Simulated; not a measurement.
# Ce4Sb4Au4, a composed functional: a self-consistent calculation at fixed positions

Program: an electronic-structure code (development build), plane waves with its own PAW datasets. The cell is strained, with displaced atoms. It was generated, and needn't be a real material.

## Input

Lengths are in Å, energies in eV and positions fractional. Keys for the starting density, mixing and convergence are left out.

```yaml
crystal:
  lattice:
    - [4.779871, -0.001361, 0.01975]
    - [-2.391109, 4.154261, 0.028544]
    - [0.071203, 0.159938, 16.959916]
  atoms:
    - { symbol: Ce, position: [0.999457, 0.96855, 0.995092] }
    - { symbol: Ce, position: [0.102055, 0.085672, 0.48587] }
    - { symbol: Sb, position: [0.342276, 0.57119, 0.108019] }
    - { symbol: Sb, position: [0.740836, 0.399398, 0.610435] }
    - { symbol: Sb, position: [0.316388, 0.660587, 0.388912] }
    - { symbol: Sb, position: [0.69373, 0.28423, 0.88372] }
    - { symbol: Au, position: [0.63197, 0.258035, 0.167154] }
    - { symbol: Au, position: [0.408566, 0.677833, 0.650844] }
    - { symbol: Au, position: [0.716667, 0.297776, 0.345569] }
    - { symbol: Au, position: [0.301372, 0.660973, 0.839708] }
    - { symbol: Ce, position: [0.005898, 0.022959, 0.246993] }
    - { symbol: Ce, position: [0.945377, 0.986154, 0.746167] }
kpoints:
  mp_grid: { grid: [4, 4, 1], shift: [0.0, 0.5, 0.0] }
magnetization:
  spin_polarized: false
scf:
  occupations: { method: gaussian, width: 0.0299 }
  lower_state_search: "off"
hamiltonian:
  pseudopotentials: { kind: paw }
  xc: { exchange: slater, correlation: lda }
basis:
  ecutwfc: 420
```

## Result

- Free energy: -102399.3146 eV per cell, -8533.2762 eV per atom (its zero depends on the PAW datasets)
- Energy extrapolated to zero smearing: -102399.3011 eV per cell
- Valence electrons: 184
- k-points at the start of the run: 8
- Spin: not polarised

Electrons near each atom are the smooth valence density's integral over a sphere (radii in Å: Ce 1.40, Sb 1.40, Au 1.40). The spheres may overlap, only waves up to 11 Å⁻¹ are summed, and the values aren't ionic charges.

| Atom | Electrons |
|---|---|
| Ce 1 | 9.24 |
| Ce 2 | 9.29 |
| Sb 3 | 13.18 |
| Sb 4 | 13.18 |
| Sb 5 | 13.29 |
| Sb 6 | 13.23 |
| Au 7 | 17.91 |
| Au 8 | 17.91 |
| Au 9 | 17.93 |
| Au 10 | 17.90 |
| Ce 11 | 9.31 |
| Ce 12 | 9.29 |

Long-wave Fourier components of the smooth valence density, as its integral over the cell times exp(-iG·r), in electrons:

| h k l | d, Å | Re | Im |
|---|---|---|---|
| 0 0 1 | 16.957 | -2.37 | -0.79 |
| 0 0 2 | 8.479 | -19.6 | 2.27 |
| 0 0 3 | 5.652 | -1.22 | 0.72 |
| 0 0 4 | 4.239 | -53.3 | 2.69 |
| 0 1 0 | 4.153 | -20.0 | -8.94 |
| 1 -1 0 | 4.144 | -26.9 | 13.8 |
| 1 0 0 | 4.142 | -19.0 | 3.28 |
| 0 1 1 | 4.051 | -22.3 | -7.10 |
| 1 0 1 | 4.039 | 9.02 | -1.41 |
| 1 -1 -1 | 4.027 | 15.9 | -2.44 |
| 1 -1 1 | 4.024 | -12.7 | 2.54 |
| 0 1 -1 | 4.016 | 30.7 | 2.86 |
| 1 0 -1 | 4.008 | -10.7 | -1.82 |
| 0 1 2 | 3.757 | 2.93 | 7.91 |

This state isn't known to be the ground state.
